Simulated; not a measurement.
# CuF3K, PBE +U: a self-consistent calculation at fixed positions

Program: an electronic-structure code (development build), plane waves with its own PAW datasets. The cell is a known structure type with other elements put in, at an estimated volume. It was generated, and needn't be a real material.

## Input

Lengths are in Å, energies in eV and positions fractional. Keys for the starting density, mixing and convergence are left out.

```yaml
crystal:
  lattice:
    - [4.09853948, 0.0, 0.0]
    - [0.0, 4.09853948, 0.0]
    - [0.0, 0.0, 4.09853948]
  symmetry: { detect: false, time_reversal: true }
  atoms:
    - { symbol: Cu, position: [0.0, 0.0, 0.0], spin: 1.0 }
    - { symbol: F, position: [0.5, 0.0, 0.0] }
    - { symbol: F, position: [0.0, 0.5, 0.0] }
    - { symbol: F, position: [0.0, 0.0, 0.5] }
    - { symbol: K, position: [0.5, 0.5, 0.5] }
kpoints:
  mp_grid: { grid: [5, 5, 5], shift: [0.5, 0.5, 0.5] }
magnetization:
  spin_polarized: true
scf:
  occupations: { method: fermi_dirac, width: 0.0123 }
hamiltonian:
  pseudopotentials: { kind: paw }
  xc: pbe
  hubbard:
    projectors: all-electron-ortho-atomic
    sites: [{ species: Cu, l: d, u_eff: 3.83 }]
basis:
  ecutwfc: 420
```

## Result

- Free energy: -10589.2469 eV per cell, -2117.8494 eV per atom (its zero depends on the PAW datasets)
- Energy extrapolated to zero smearing: -10589.2466 eV per cell
- Valence electrons: 49
- k-points at the start of the run: 63
- Spin: collinear
- Total spin moment of the cell: about 1.0 μB

Electrons near each atom are the smooth valence density's integral over a sphere (radii in Å: Cu 1.40, F 0.96, K 1.40). The spheres may overlap, only waves up to 11 Å⁻¹ are summed, and the values aren't ionic charges. The spin moments are the program's own, from other spheres that don't overlap.

| Atom | Electrons | Spin moment, μB |
|---|---|---|
| Cu 1 | 18.56 | 0.69 |
| F 2 | 6.68 | 0.10 |
| F 3 | 6.68 | 0.10 |
| F 4 | 6.68 | 0.10 |
| K 5 | 7.80 | 0.00 |

Eigenvalues of the Hubbard occupation matrices (spin up; spin down):

- Cu 1 3d: 0.99 0.99 1.00 1.00 1.00; 0.64 0.70 1.00 1.00 1.00

Long-wave Fourier components of the smooth valence density, as the integral over the cell of the density times exp(-iG·r), in electrons:

| h k l | d, Å | Re | Im |
|---|---|---|---|
| 0 0 1 | 4.098 | 15.9 | 0.00 |
| 0 1 0 | 4.098 | 15.9 | 0.00 |
| 1 0 0 | 4.098 | 15.9 | 0.00 |
| 0 1 1 | 2.898 | 13.7 | 0.00 |
| 0 1 -1 | 2.898 | 13.7 | 0.00 |
| 1 0 1 | 2.898 | 13.7 | 0.00 |
| 1 0 -1 | 2.898 | 13.7 | 0.00 |
| 1 1 0 | 2.898 | 13.7 | 0.00 |
| 1 -1 0 | 2.898 | 13.7 | 0.00 |
| 1 1 1 | 2.366 | -5.13 | 0.00 |
| 1 1 -1 | 2.366 | -5.13 | 0.00 |
| 1 -1 1 | 2.366 | -5.13 | 0.00 |
| 1 -1 -1 | 2.366 | -5.13 | 0.00 |
| 0 0 2 | 2.049 | 26.9 | 0.00 |

This state isn't known to be the ground state.
